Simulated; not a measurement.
# TbRh2Si2, PBE: a self-consistent calculation at fixed positions

Program: an electronic-structure code (development build), plane waves with its own PAW datasets. The cell is disordered. It was generated, and needn't be a real material.

## Input

Lengths are in Å, energies in eV and positions fractional. Keys for the starting density, mixing and convergence are left out.

```yaml
crystal:
  lattice:
    - [4.485858, 0.591036, 0.440126]
    - [-0.70198, 4.277986, -0.240836]
    - [-0.492389, -1.410322, 4.729505]
  atoms:
    - { symbol: Tb, position: [0.273471, 0.586347, 0.248333] }
    - { symbol: Rh, position: [0.847118, 0.108687, 0.38636] }
    - { symbol: Rh, position: [0.680162, 0.975016, 0.852858] }
    - { symbol: Si, position: [0.496404, 0.421989, 0.70953] }
    - { symbol: Si, position: [0.175896, 0.050349, 0.763663] }
kpoints:
  mp_grid: { grid: [4, 5, 4], shift: [0.5, 0.5, 0.5] }
magnetization:
  spin_polarized: false
scf:
  occupations: { method: fermi_dirac }
  lower_state_search: "off"
hamiltonian:
  pseudopotentials: { kind: paw }
  xc: pbe
basis:
  ecutwfc: 420
```

## Result

- Free energy: -24017.5545 eV per cell, -4803.5109 eV per atom (its zero depends on the PAW datasets)
- Energy extrapolated to zero smearing: -24017.1271 eV per cell
- Valence electrons: 61
- k-points at the start of the run: 40
- Spin: not polarised

Electrons near each atom are the smooth valence density's integral over a sphere (radii in Å: Tb 1.40, Rh 1.40, Si 1.40). The spheres may overlap, only waves up to 11 Å⁻¹ are summed, and the values aren't ionic charges.

| Atom | Electrons |
|---|---|
| Tb 1 | 16.97 |
| Rh 2 | 16.30 |
| Rh 3 | 16.55 |
| Si 4 | 3.78 |
| Si 5 | 3.89 |

Long-wave Fourier components of the smooth valence density, as its integral over the cell times exp(-iG·r), in electrons:

| h k l | d, Å | Re | Im |
|---|---|---|---|
| 0 0 1 | 4.696 | -2.42 | -8.36 |
| 1 0 0 | 4.535 | -1.42 | 6.91 |
| 0 1 0 | 4.112 | 11.2 | -0.56 |
| 0 1 -1 | 3.741 | -1.08 | -7.85 |
| 1 0 -1 | 3.360 | 5.61 | 6.08 |
| 1 0 1 | 3.173 | -20.3 | -7.93 |
| 1 -1 0 | 3.130 | -6.50 | 31.4 |
| 1 1 0 | 2.969 | 12.5 | 20.1 |
| 1 -1 1 | 2.890 | 8.98 | 2.38 |
| 1 1 -1 | 2.882 | -15.4 | 20.3 |
| 0 1 1 | 2.697 | 1.02 | 17.5 |
| 0 1 -2 | 2.394 | 2.60 | -20.8 |
| 1 -1 -1 | 2.390 | -9.26 | -4.16 |
| 0 0 2 | 2.348 | -11.0 | 15.9 |

This state isn't known to be the ground state.
